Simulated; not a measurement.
# GdInPd2, PBE: a self-consistent calculation at fixed positions

Program: an electronic-structure code (development build), plane waves with its own PAW datasets. The cell matches entry 1523492 of the Crystallography Open Database, at 1.023 times its volume per atom.

## Input

Lengths are in Å, energies in eV and positions fractional. Keys for the starting density, mixing and convergence are left out.

```yaml
crystal:
  lattice:
    - [0.0, 3.403571, 3.403571]
    - [3.403571, 0.0, 3.403571]
    - [3.403571, 3.403571, 0.0]
  atoms:
    - { symbol: Gd, position: [0.5, 0.5, 0.5] }
    - { symbol: In, position: [0.0, 0.0, 0.0] }
    - { symbol: Pd, position: [0.25, 0.25, 0.25] }
    - { symbol: Pd, position: [0.75, 0.75, 0.75] }
kpoints:
  mp_grid: { grid: [5, 5, 5], shift: [0.0, 0.0, 0.0] }
magnetization:
  spin_polarized: false
scf:
  occupations: { method: fermi_dirac }
  lower_state_search: "off"
hamiltonian:
  pseudopotentials: { kind: paw }
  xc: pbe
basis:
  ecutwfc: 420
```

## Result

- Free energy: -28871.6646 eV per cell, -7217.9161 eV per atom (its zero depends on the PAW datasets)
- Energy extrapolated to zero smearing: -28871.2281 eV per cell
- Valence electrons: 67
- k-points at the start of the run: 10
- Spin: not polarised

Electrons near each atom are the smooth valence density's integral over a sphere (radii in Å: Gd 1.40, In 1.40, Pd 1.40). The spheres may overlap, only waves up to 11 Å⁻¹ are summed, and the values aren't ionic charges.

| Atom | Electrons |
|---|---|
| Gd 1 | 15.95 |
| In 2 | 11.51 |
| Pd 3 | 17.27 |
| Pd 4 | 17.27 |

Long-wave Fourier components of the smooth valence density, as its integral over the cell times exp(-iG·r), in electrons:

| h k l | d, Å | Re | Im |
|---|---|---|---|
| 0 1 0 | 3.930 | -3.55 | 0.00 |
| 1 0 0 | 3.930 | -3.55 | 0.00 |
| 0 0 1 | 3.930 | -3.55 | 0.00 |
| 1 1 1 | 3.930 | -3.55 | 0.00 |
| 0 1 1 | 3.404 | -5.58 | 0.00 |
| 1 0 1 | 3.404 | -5.58 | 0.00 |
| 1 1 0 | 3.404 | -5.58 | 0.00 |
| 1 -1 0 | 2.407 | 33.3 | 0.00 |
| 0 1 -1 | 2.407 | 33.3 | 0.00 |
| 1 0 -1 | 2.407 | 33.3 | 0.00 |
| 1 1 2 | 2.407 | 33.3 | 0.00 |
| 1 2 1 | 2.407 | 33.3 | 0.00 |
| 2 1 1 | 2.407 | 33.3 | 0.00 |
| 1 -1 1 | 2.052 | -1.96 | 0.00 |

This state isn't known to be the ground state.
